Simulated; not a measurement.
# Ru3LuB2, PBE: a self-consistent calculation at fixed positions

Program: an electronic-structure code (development build), plane waves with its own PAW datasets. The cell matches entry 4331427 of the Crystallography Open Database, at 0.979 times its volume per atom.

## Input

Lengths are in Å, energies in eV and positions fractional. Keys for the starting density, mixing and convergence are left out.

```yaml
crystal:
  lattice:
    - [2.70035, 4.677142, 0.0]
    - [-2.70035, 4.677142, 0.0]
    - [0.0, 0.0, 2.994762]
  atoms:
    - { symbol: Ru, position: [0.5, 0.5, 0.5] }
    - { symbol: Ru, position: [0.5, 0.0, 0.5] }
    - { symbol: Ru, position: [0.0, 0.5, 0.5] }
    - { symbol: Lu, position: [0.0, 0.0, 0.0] }
    - { symbol: B, position: [0.3333, 0.3334, 0.0] }
    - { symbol: B, position: [0.6666, 0.6667, 0.0] }
kpoints:
  mp_grid: { grid: [4, 4, 6], shift: [0.0, 0.0, 0.5] }
magnetization:
  spin_polarized: false
scf:
  occupations: { method: fermi_dirac }
  lower_state_search: "off"
hamiltonian:
  pseudopotentials: { kind: paw }
  xc: pbe
basis:
  ecutwfc: 420
```

## Result

- Free energy: -32682.9997 eV per cell, -5447.1666 eV per atom (its zero depends on the PAW datasets)
- Energy extrapolated to zero smearing: -32682.9309 eV per cell
- Valence electrons: 79
- k-points at the start of the run: 21
- Spin: not polarised

Electrons near each atom are the smooth valence density's integral over a sphere (radii in Å: Ru 1.40, Lu 1.40, B 1.15). The spheres may overlap, only waves up to 11 Å⁻¹ are summed, and the values aren't ionic charges.

| Atom | Electrons |
|---|---|
| Ru 1 | 15.63 |
| Ru 2 | 15.63 |
| Ru 3 | 15.63 |
| Lu 4 | 23.00 |
| B 5 | 3.27 |
| B 6 | 3.27 |

Long-wave Fourier components of the smooth valence density, as its integral over the cell times exp(-iG·r), in electrons:

| h k l | d, Å | Re | Im |
|---|---|---|---|
| 0 1 0 | 4.677 | 5.92 | 0.00 |
| 1 0 0 | 4.677 | 5.92 | 0.00 |
| 1 1 0 | 4.677 | 5.92 | 0.00 |
| 0 0 1 | 2.995 | -8.97 | 0.00 |
| 1 -1 0 | 2.700 | 9.53 | 0.00 |
| 1 2 0 | 2.700 | 9.53 | 0.00 |
| 2 1 0 | 2.700 | 9.53 | 0.00 |
| 0 1 1 | 2.522 | 22.3 | 0.00 |
| 0 1 -1 | 2.522 | 22.3 | 0.00 |
| 1 0 1 | 2.522 | 22.3 | 0.00 |
| 1 0 -1 | 2.522 | 22.3 | 0.00 |
| 1 1 1 | 2.522 | 22.3 | 0.00 |
| 1 1 -1 | 2.522 | 22.3 | 0.00 |
| 0 2 0 | 2.339 | 35.4 | 0.00 |

This state isn't known to be the ground state.
